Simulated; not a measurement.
# Pd2Ga2, PBE with spin-orbit coupling: a self-consistent calculation at fixed positions

Program: an electronic-structure code (development build), plane waves with its own PAW datasets. The cell is a known structure type with other elements put in, at an estimated volume. It was generated, and needn't be a real material.

## Input

Lengths are in Å, energies in eV and positions fractional. Keys for the starting density, mixing and convergence are left out.

```yaml
crystal:
  lattice:
    - [1.86617517, 3.23230556, 0.0]
    - [-1.86617517, 3.23230556, 0.0]
    - [0.0, 0.0, 4.94513833]
  atoms:
    - { symbol: Pd, position: [0.0, 0.0, 0.0], spin: 1, spin_axis: [0.0, 0.0, 1.0] }
    - { symbol: Pd, position: [0.0, 0.0, 0.5], spin: 1, spin_axis: [0.0, 0.0, 1.0] }
    - { symbol: Ga, position: [0.3333, 0.3334, 0.25] }
    - { symbol: Ga, position: [0.6666, 0.6667, 0.75] }
kpoints:
  mp_grid: { grid: [6, 6, 4], shift: [0.0, 0.0, 0.0] }
magnetization:
  noncollinear: true
  spin_orbit: true
scf:
  occupations: { method: fermi_dirac }
hamiltonian:
  pseudopotentials: { kind: paw_fr }
  xc: pbe
basis:
  ecutwfc: 420
```

## Result

- Free energy: -21517.0551 eV per cell, -5379.2638 eV per atom (its zero depends on the PAW datasets)
- Energy extrapolated to zero smearing: -21517.0339 eV per cell
- Valence electrons: 62
- k-points at the start of the run: 63
- Spin: spinor wavefunctions, with every site's spin moment under 0.01 μB

Electrons near each atom are the smooth valence density's integral over a sphere (radii in Å: Pd 1.40, Ga 1.40). The spheres may overlap, only waves up to 11 Å⁻¹ are summed, and the values aren't ionic charges.

| Atom | Electrons |
|---|---|
| Pd 1 | 17.82 |
| Pd 2 | 17.82 |
| Ga 3 | 12.48 |
| Ga 4 | 12.48 |

Long-wave Fourier components of the smooth valence density, as the integral over the cell of the density times exp(-iG·r), in electrons:

| h k l | d, Å | Re | Im |
|---|---|---|---|
| 0 1 0 | 3.232 | 15.2 | 0.00 |
| 1 0 0 | 3.232 | 15.2 | 0.00 |
| 1 1 0 | 3.232 | 15.2 | 0.00 |
| 0 1 1 | 2.706 | -14.7 | 0.00 |
| 0 1 -1 | 2.706 | 14.7 | 0.00 |
| 1 0 1 | 2.706 | -14.7 | 0.00 |
| 1 0 -1 | 2.706 | 14.7 | 0.00 |
| 1 1 1 | 2.706 | 14.8 | 0.00 |
| 1 1 -1 | 2.706 | -14.8 | 0.00 |
| 0 0 2 | 2.473 | 3.16 | 0.00 |
| 0 1 2 | 1.964 | 21.2 | 0.00 |
| 0 1 -2 | 1.964 | 21.2 | 0.00 |
| 1 0 2 | 1.964 | 21.2 | 0.00 |
| 1 0 -2 | 1.964 | 21.2 | 0.00 |

This state isn't known to be the ground state.
